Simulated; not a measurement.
# F6NaScRb2, PBE: a self-consistent calculation at fixed positions

Program: an electronic-structure code (development build), plane waves with its own PAW datasets. The cell is a known structure type with other elements put in, at an estimated volume. It was generated, and needn't be a real material.

## Input

Lengths are in Å, energies in eV and positions fractional. Keys for the starting density, mixing and convergence are left out.

```yaml
crystal:
  lattice:
    - [0.0, 4.274827, 4.274827]
    - [4.274827, 0.0, 4.274827]
    - [4.274827, 4.274827, 0.0]
  atoms:
    - { symbol: F, position: [0.77, 0.23, 0.23] }
    - { symbol: F, position: [0.23, 0.77, 0.23] }
    - { symbol: F, position: [0.23, 0.77, 0.77] }
    - { symbol: F, position: [0.77, 0.23, 0.77] }
    - { symbol: F, position: [0.23, 0.23, 0.77] }
    - { symbol: F, position: [0.77, 0.77, 0.23] }
    - { symbol: Na, position: [0.5, 0.5, 0.5] }
    - { symbol: Sc, position: [0.0, 0.0, 0.0] }
    - { symbol: Rb, position: [0.25, 0.25, 0.25] }
    - { symbol: Rb, position: [0.75, 0.75, 0.75] }
kpoints:
  mp_grid: { grid: [4, 4, 4], shift: [0.0, 0.0, 0.0] }
magnetization:
  spin_polarized: false
scf:
  occupations: { method: fermi_dirac }
  lower_state_search: "off"
hamiltonian:
  pseudopotentials: { kind: paw }
  xc: pbe
basis:
  ecutwfc: 420
```

## Result

- Free energy: -15023.3419 eV per cell, -1502.3342 eV per atom (its zero depends on the PAW datasets)
- Energy extrapolated to zero smearing: -15023.3419 eV per cell
- Valence electrons: 80
- k-points at the start of the run: 8
- Spin: not polarised

Electrons near each atom are the smooth valence density's integral over a sphere (radii in Å: F 0.96, Na 1.40, Sc 1.40, Rb 1.40). The spheres may overlap, only waves up to 11 Å⁻¹ are summed, and the values aren't ionic charges.

| Atom | Electrons |
|---|---|
| F 1 | 6.74 |
| F 2 | 6.74 |
| F 3 | 6.74 |
| F 4 | 6.74 |
| F 5 | 6.74 |
| F 6 | 6.74 |
| Na 7 | 8.41 |
| Sc 8 | 10.63 |
| Rb 9 | 7.46 |
| Rb 10 | 7.46 |

Long-wave Fourier components of the smooth valence density, as its integral over the cell times exp(-iG·r), in electrons:

| h k l | d, Å | Re | Im |
|---|---|---|---|
| 1 1 1 | 4.936 | 5.59 | 0.00 |
| 0 0 1 | 4.936 | 5.59 | 0.00 |
| 0 1 0 | 4.936 | 5.59 | 0.00 |
| 1 0 0 | 4.936 | 5.59 | 0.00 |
| 0 1 1 | 4.275 | 16.7 | 0.00 |
| 1 0 1 | 4.275 | 16.7 | 0.00 |
| 1 1 0 | 4.275 | 16.7 | 0.00 |
| 1 2 1 | 3.023 | 11.0 | 0.00 |
| 2 1 1 | 3.023 | 11.0 | 0.00 |
| 0 1 -1 | 3.023 | 11.0 | 0.00 |
| 1 0 -1 | 3.023 | 11.0 | 0.00 |
| 1 1 2 | 3.023 | 11.0 | 0.00 |
| 1 -1 0 | 3.023 | 11.0 | 0.00 |
| 0 1 2 | 2.578 | -1.92 | 0.00 |

This state isn't known to be the ground state.
